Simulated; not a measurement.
# Ga6Tm2, r2SCAN: a self-consistent calculation at fixed positions

Program: an electronic-structure code (development build), plane waves with its own PAW datasets. The cell is a known structure type with other elements put in, at an estimated volume. It was generated, and needn't be a real material.

## Input

Lengths are in Å, energies in eV and positions fractional. Keys for the starting density, mixing and convergence are left out.

```yaml
crystal:
  lattice:
    - [4.24068683, 4.24068683, 0.0]
    - [0.0, 4.24068683, 4.24068683]
    - [4.24068683, 0.0, 4.24068683]
  atoms:
    - { symbol: Ga, position: [0.0, 0.5, 0.0] }
    - { symbol: Ga, position: [0.5, 0.0, 0.5] }
    - { symbol: Ga, position: [0.0, 0.0, 0.5] }
    - { symbol: Ga, position: [0.5, 0.5, 0.0] }
    - { symbol: Ga, position: [0.0, 0.5, 0.5] }
    - { symbol: Ga, position: [0.5, 0.0, 0.0] }
    - { symbol: Tm, position: [0.0, 0.0, 0.0], spin: 2.0 }
    - { symbol: Tm, position: [0.5, 0.5, 0.5], spin: -2.0 }
kpoints:
  mp_grid: { grid: [4, 4, 4], shift: [0.0, 0.0, 0.0] }
magnetization:
  spin_polarized: true
scf:
  occupations: { method: fermi_dirac }
hamiltonian:
  pseudopotentials: { kind: paw }
  xc: r2scan
basis:
  ecutwfc: 500
```

## Result

- Free energy: -48591.4405 eV per cell, -6073.9301 eV per atom (its zero depends on the PAW datasets)
- Energy extrapolated to zero smearing: -48591.3438 eV per cell
- Valence electrons: 124
- k-points at the start of the run: 36 (the crystal's symmetry wasn't imposed)
- Spin: collinear
- Total spin moment of the cell: about 0.0 μB

Electrons near each atom are the smooth valence density's integral over a sphere (radii in Å: Ga 1.40, Tm 1.40). The spheres may overlap, only waves up to 11 Å⁻¹ are summed, and the values aren't ionic charges. The spin moments are the program's own, from other spheres that don't overlap.

| Atom | Electrons | Spin moment, μB |
|---|---|---|
| Ga 1 | 11.90 | 0.00 |
| Ga 2 | 11.90 | 0.00 |
| Ga 3 | 11.90 | -0.01 |
| Ga 4 | 11.90 | 0.01 |
| Ga 5 | 11.90 | 0.00 |
| Ga 6 | 11.90 | 0.00 |
| Tm 7 | 20.82 | 1.64 |
| Tm 8 | 20.82 | -1.64 |

Long-wave Fourier components of the smooth valence density, as its integral over the cell times exp(-iG·r), in electrons:

| h k l | d, Å | Re | Im |
|---|---|---|---|
| 0 1 1 | 4.241 | 15.8 | 0.00 |
| 1 0 1 | 4.241 | 15.8 | 0.00 |
| 1 1 0 | 4.241 | 15.8 | 0.00 |
| 0 1 -1 | 2.999 | 13.0 | 0.00 |
| 1 0 -1 | 2.999 | 13.0 | 0.00 |
| 1 1 2 | 2.999 | 13.0 | 0.00 |
| 1 -1 0 | 2.999 | 13.0 | 0.00 |
| 1 2 1 | 2.999 | 13.0 | 0.00 |
| 2 1 1 | 2.999 | 13.0 | 0.00 |
| 0 0 2 | 2.448 | 75.4 | 0.00 |
| 0 2 0 | 2.448 | 75.4 | 0.00 |
| 2 0 0 | 2.448 | 75.4 | 0.00 |
| 2 2 2 | 2.448 | 75.4 | 0.00 |
| 0 2 2 | 2.120 | 67.7 | 0.00 |

This state isn't known to be the ground state. An open f shell has many self-consistent states, and a run often ends in a higher one.
